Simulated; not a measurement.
# Ba4Ni4Tb4, r2SCAN: a self-consistent calculation at fixed positions

Program: an electronic-structure code (development build), plane waves with its own PAW datasets. The cell is a known structure type with other elements put in, at an estimated volume. It was generated, and needn't be a real material.

## Input

Lengths are in Å, energies in eV and positions fractional. Keys for the starting density, mixing and convergence are left out.

```yaml
crystal:
  lattice:
    - [6.239121, 0.0, 0.0]
    - [0.0, 4.38484, 0.0]
    - [0.0, 0.0, 12.53573]
  atoms:
    - { symbol: Ba, position: [0.11787, 0.25, 0.352] }
    - { symbol: Ba, position: [0.38213, 0.75, 0.852] }
    - { symbol: Ba, position: [0.61787, 0.25, 0.148] }
    - { symbol: Ba, position: [0.88213, 0.75, 0.648] }
    - { symbol: Ni, position: [0.09597, 0.25, 0.04111] }
    - { symbol: Ni, position: [0.40403, 0.75, 0.54111] }
    - { symbol: Ni, position: [0.59597, 0.25, 0.45889] }
    - { symbol: Ni, position: [0.90403, 0.75, 0.95889] }
    - { symbol: Tb, position: [0.36901, 0.25, 0.62128] }
    - { symbol: Tb, position: [0.13099, 0.75, 0.12128] }
    - { symbol: Tb, position: [0.86901, 0.25, 0.87872] }
    - { symbol: Tb, position: [0.63099, 0.75, 0.37872] }
kpoints:
  mp_grid: { grid: [3, 4, 2], shift: [0.5, 0.5, 0.0] }
magnetization:
  spin_polarized: false
scf:
  occupations: { method: gaussian, width: 0.0135 }
  lower_state_search: standard
hamiltonian:
  pseudopotentials: { kind: paw }
  xc: r2scan
basis:
  ecutwfc: 500
```

## Result

- Free energy: -87041.1352 eV per cell, -7253.4279 eV per atom (its zero depends on the PAW datasets)
- Energy extrapolated to zero smearing: -87041.1331 eV per cell
- Valence electrons: 188
- k-points at the start of the run: 8
- Spin: not polarised

Electrons near each atom are the smooth valence density's integral over a sphere (radii in Å: Ba 1.40, Ni 1.38, Tb 1.40). The spheres may overlap, only waves up to 11 Å⁻¹ are summed, and the values aren't ionic charges.

| Atom | Electrons |
|---|---|
| Ba 1 | 7.41 |
| Ba 2 | 7.41 |
| Ba 3 | 7.41 |
| Ba 4 | 7.41 |
| Ni 5 | 17.90 |
| Ni 6 | 17.90 |
| Ni 7 | 17.90 |
| Ni 8 | 17.90 |
| Tb 9 | 17.11 |
| Tb 10 | 17.11 |
| Tb 11 | 17.11 |
| Tb 12 | 17.11 |

Long-wave Fourier components of the smooth valence density, as its integral over the cell times exp(-iG·r), in electrons:

| h k l | d, Å | Re | Im |
|---|---|---|---|
| 0 0 2 | 6.268 | 53.2 | 0.00 |
| 1 0 1 | 5.586 | 72.0 | 0.00 |
| 1 0 -1 | 5.586 | 72.0 | 0.00 |
| 1 0 2 | 4.422 | -45.5 | 0.00 |
| 1 0 -2 | 4.422 | 45.5 | 0.00 |
| 0 1 1 | 4.139 | 6.13 | 0.00 |
| 0 1 -1 | 4.139 | -6.13 | 0.00 |
| 1 0 3 | 3.472 | 23.3 | 0.00 |
| 1 0 -3 | 3.472 | 23.3 | 0.00 |
| 1 1 1 | 3.449 | 1.82 | 0.00 |
| 1 1 -1 | 3.449 | 1.82 | 0.00 |
| 1 -1 1 | 3.449 | -1.82 | 0.00 |
| 1 -1 -1 | 3.449 | -1.82 | 0.00 |
| 0 0 4 | 3.134 | -31.5 | 0.00 |

This state isn't known to be the ground state.
